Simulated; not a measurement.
# Sc4O6, PBE: a self-consistent calculation at fixed positions

Program: an electronic-structure code (development build), plane waves with its own PAW datasets. The cell is a known structure type with other elements put in, at an estimated volume. It was generated, and needn't be a real material.

## Input

Lengths are in Å, energies in eV and positions fractional. Keys for the starting density, mixing and convergence are left out.

```yaml
crystal:
  lattice:
    - [5.154933, 0.0, 0.0]
    - [-2.577466, 4.464311, 0.0]
    - [-2.577466, 1.488104, 4.757526]
  atoms:
    - { symbol: Sc, position: [0.3452, 0.6548, 0.0356] }
    - { symbol: Sc, position: [0.1548, 0.8452, 0.4644] }
    - { symbol: Sc, position: [0.6548, 0.3452, 0.9644] }
    - { symbol: Sc, position: [0.8452, 0.1548, 0.5356] }
    - { symbol: O, position: [0.5669, 0.75, 0.75] }
    - { symbol: O, position: [0.25, 0.0669, 0.75] }
    - { symbol: O, position: [0.9331, 0.4331, 0.75] }
    - { symbol: O, position: [0.4331, 0.25, 0.25] }
    - { symbol: O, position: [0.75, 0.9331, 0.25] }
    - { symbol: O, position: [0.0669, 0.5669, 0.25] }
kpoints:
  mp_grid: { grid: [4, 4, 4], shift: [0.0, 0.0, 0.0] }
magnetization:
  spin_polarized: false
scf:
  occupations: { method: fermi_dirac }
  lower_state_search: "off"
hamiltonian:
  pseudopotentials: { kind: paw }
  xc: pbe
basis:
  ecutwfc: 420
```

## Result

- Free energy: -11966.8124 eV per cell, -1196.6812 eV per atom (its zero depends on the PAW datasets)
- Energy extrapolated to zero smearing: -11966.8124 eV per cell
- Valence electrons: 80
- k-points at the start of the run: 13
- Spin: not polarised

Electrons near each atom are the smooth valence density's integral over a sphere (radii in Å: Sc 1.40, O 0.95). The spheres may overlap, only waves up to 11 Å⁻¹ are summed, and the values aren't ionic charges.

| Atom | Electrons |
|---|---|
| Sc 1 | 10.31 |
| Sc 2 | 10.31 |
| Sc 3 | 10.31 |
| Sc 4 | 10.31 |
| O 5 | 5.80 |
| O 6 | 5.80 |
| O 7 | 5.80 |
| O 8 | 5.80 |
| O 9 | 5.80 |
| O 10 | 5.80 |

Long-wave Fourier components of the smooth valence density, as the integral over the cell of the density times exp(-iG·r), in electrons:

| h k l | d, Å | Re | Im |
|---|---|---|---|
| 0 1 1 | 3.785 | -12.8 | 0.00 |
| 1 0 -1 | 3.785 | -12.8 | 0.00 |
| 1 -1 0 | 3.785 | -12.8 | 0.00 |
| 0 1 -1 | 2.787 | -15.7 | 0.00 |
| 1 0 1 | 2.787 | -15.7 | 0.00 |
| 1 -1 -2 | 2.787 | -15.7 | 0.00 |
| 1 1 0 | 2.578 | 10.0 | 0.00 |
| 1 -2 -1 | 2.578 | 10.0 | 0.00 |
| 2 -1 -1 | 2.578 | 10.0 | 0.00 |
| 0 0 2 | 2.379 | -4.28 | 0.00 |
| 1 1 1 | 2.266 | 18.5 | 0.00 |
| 1 -2 0 | 2.266 | 18.5 | 0.00 |
| 1 -2 -2 | 2.266 | -18.5 | 0.00 |
| 2 -1 0 | 2.266 | -18.5 | 0.00 |

This state isn't known to be the ground state.
